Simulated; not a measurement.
# Co2N2, PBEsol +U: a self-consistent calculation at fixed positions

Program: an electronic-structure code (development build), plane waves with its own PAW datasets. The cell is a known structure type with other elements put in, at an estimated volume. It was generated, and needn't be a real material.

## Input

Lengths are in Å, energies in eV and positions fractional. Keys for the starting density, mixing and convergence are left out.

```yaml
crystal:
  lattice:
    - [4.15508106, 2.07754053, 2.07754053]
    - [2.07754053, 4.15508106, 2.07754053]
    - [2.07754053, 2.07754053, 4.15508106]
  symmetry: { detect: false, time_reversal: true }
  atoms:
    - { symbol: Co, position: [0.0, 0.0, 0.0], spin: 4.0 }
    - { symbol: Co, position: [0.5, 0.5, 0.5], spin: 4.0 }
    - { symbol: "N", position: [0.25, 0.25, 0.25] }
    - { symbol: "N", position: [0.75, 0.75, 0.75] }
kpoints:
  mp_grid: { grid: [7, 7, 7], shift: [0.0, 0.0, 0.0] }
magnetization:
  spin_polarized: true
scf:
  occupations: { method: fermi_dirac, width: 0.0257 }
hamiltonian:
  pseudopotentials: { kind: paw }
  xc: pbesol
  hubbard:
    projectors: all-electron-ortho-atomic
    sites: [{ species: Co, l: d, u_eff: 5.88 }]
basis:
  ecutwfc: 420
```

## Result

- Free energy: -10935.2945 eV per cell, -2733.8236 eV per atom (its zero depends on the PAW datasets)
- Energy extrapolated to zero smearing: -10935.2927 eV per cell
- Valence electrons: 44
- k-points at the start of the run: 172
- Spin: collinear
- Total spin moment of the cell: about 4.0 μB

Electrons near each atom are the smooth valence density's integral over a sphere (radii in Å: Co 1.39, N 1.02). The spheres may overlap, only waves up to 11 Å⁻¹ are summed, and the values aren't ionic charges. The spin moments are the program's own, from other spheres that don't overlap.

| Atom | Electrons | Spin moment, μB |
|---|---|---|
| Co 1 | 17.00 | 2.23 |
| Co 2 | 16.99 | 2.24 |
| N 3 | 4.86 | -0.33 |
| N 4 | 4.86 | -0.33 |

Long-wave Fourier components of the smooth valence density, as its integral over the cell times exp(-iG·r), in electrons:

| h k l | d, Å | Re | Im |
|---|---|---|---|
| 0 1 0 | 2.506 | 0.06 | 0.00 |
| 1 0 0 | 2.506 | 0.05 | 0.00 |
| 0 0 1 | 2.506 | 0.05 | 0.00 |
| 0 1 1 | 2.399 | 16.5 | 0.00 |
| 1 0 1 | 2.399 | 16.5 | 0.00 |
| 1 1 0 | 2.399 | 16.5 | 0.00 |
| 2 2 2 | 2.399 | 16.5 | 0.00 |
| 1 2 1 | 2.078 | 24.0 | 0.00 |
| 2 1 1 | 2.078 | 24.0 | 0.00 |
| 1 1 2 | 2.078 | 24.0 | 0.00 |
| 1 2 2 | 1.907 | -0.11 | 0.00 |
| 2 2 1 | 1.907 | -0.11 | 0.00 |
| 2 3 2 | 1.599 | -0.14 | 0.00 |
| 3 3 3 | 1.599 | -0.08 | 0.00 |

This state isn't known to be the ground state.
